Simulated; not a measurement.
# O6H6Y2, a composed functional: a self-consistent calculation at fixed positions

Program: an electronic-structure code (development build), plane waves with its own PAW datasets. The cell is strained, with displaced atoms. It was generated, and needn't be a real material.

## Input

Lengths are in Å, energies in eV and positions fractional. Keys for the starting density, mixing and convergence are left out.

```yaml
crystal:
  lattice:
    - [6.376041, 0.115557, -0.209089]
    - [-3.087945, 5.530325, 0.043646]
    - [-0.118353, -0.039804, 3.410027]
  atoms:
    - { symbol: O, position: [0.393232, 0.317249, 0.231291] }
    - { symbol: O, position: [0.083771, 0.386816, 0.749833] }
    - { symbol: O, position: [0.686485, 0.080359, 0.249635] }
    - { symbol: O, position: [0.613244, 0.695262, 0.76013] }
    - { symbol: O, position: [0.915286, 0.611375, 0.259941] }
    - { symbol: O, position: [0.315965, 0.915158, 0.748386] }
    - { symbol: H, position: [0.267207, 0.144122, 0.263712] }
    - { symbol: H, position: [0.115058, 0.250429, 0.761837] }
    - { symbol: H, position: [0.842521, 0.116162, 0.248595] }
    - { symbol: H, position: [0.734453, 0.842455, 0.73796] }
    - { symbol: H, position: [0.882232, 0.731485, 0.256443] }
    - { symbol: H, position: [0.158509, 0.894268, 0.754136] }
    - { symbol: "Y", position: [0.326847, 0.653241, 0.257457] }
    - { symbol: "Y", position: [0.665632, 0.338781, 0.746146] }
kpoints:
  mp_grid: { grid: [3, 3, 5], shift: [0.0, 0.0, 0.5] }
magnetization:
  spin_polarized: false
scf:
  occupations: { method: gaussian, width: 0.0169 }
  lower_state_search: "off"
hamiltonian:
  pseudopotentials: { kind: paw }
  xc: { exchange: rpw86, correlation: lda }
basis:
  ecutwfc: 420
```

## Result

- Free energy: -11460.2558 eV per cell, -818.5897 eV per atom (its zero depends on the PAW datasets)
- Energy extrapolated to zero smearing: -11460.2558 eV per cell
- Valence electrons: 64
- k-points at the start of the run: 23
- Spin: not polarised

Electrons near each atom are the smooth valence density's integral over a sphere (radii in Å: O 0.95, H 0.66, Y 1.40). The spheres may overlap, only waves up to 11 Å⁻¹ are summed, and the values aren't ionic charges.

| Atom | Electrons |
|---|---|
| O 1 | 5.88 |
| O 2 | 5.90 |
| O 3 | 5.96 |
| O 4 | 5.99 |
| O 5 | 6.00 |
| O 6 | 5.92 |
| H 7 | 0.95 |
| H 8 | 1.06 |
| H 9 | 1.24 |
| H 10 | 1.29 |
| H 11 | 1.34 |
| H 12 | 1.12 |
| Y 13 | 8.84 |
| Y 14 | 8.82 |

Long-wave Fourier components of the smooth valence density, as its integral over the cell times exp(-iG·r), in electrons:

| h k l | d, Å | Re | Im |
|---|---|---|---|
| 1 0 0 | 5.613 | -9.82 | 0.10 |
| 0 1 0 | 5.584 | -10.3 | 0.04 |
| 1 -1 0 | 5.447 | -8.69 | 0.31 |
| 0 0 1 | 3.404 | 0.05 | 0.03 |
| 1 1 0 | 3.263 | -0.71 | 0.53 |
| 2 -1 0 | 3.181 | 0.63 | 0.28 |
| 1 -2 0 | 3.166 | -1.46 | 0.09 |
| 1 0 -1 | 3.004 | 0.75 | 0.03 |
| 1 -1 -1 | 2.950 | -0.32 | 0.17 |
| 0 1 -1 | 2.934 | -1.05 | -1.10 |
| 0 1 1 | 2.880 | 1.10 | -0.03 |
| 1 -1 1 | 2.827 | 2.01 | 0.10 |
| 1 0 1 | 2.825 | -1.76 | -0.35 |
| 2 0 0 | 2.807 | -6.70 | -0.21 |

This state isn't known to be the ground state.
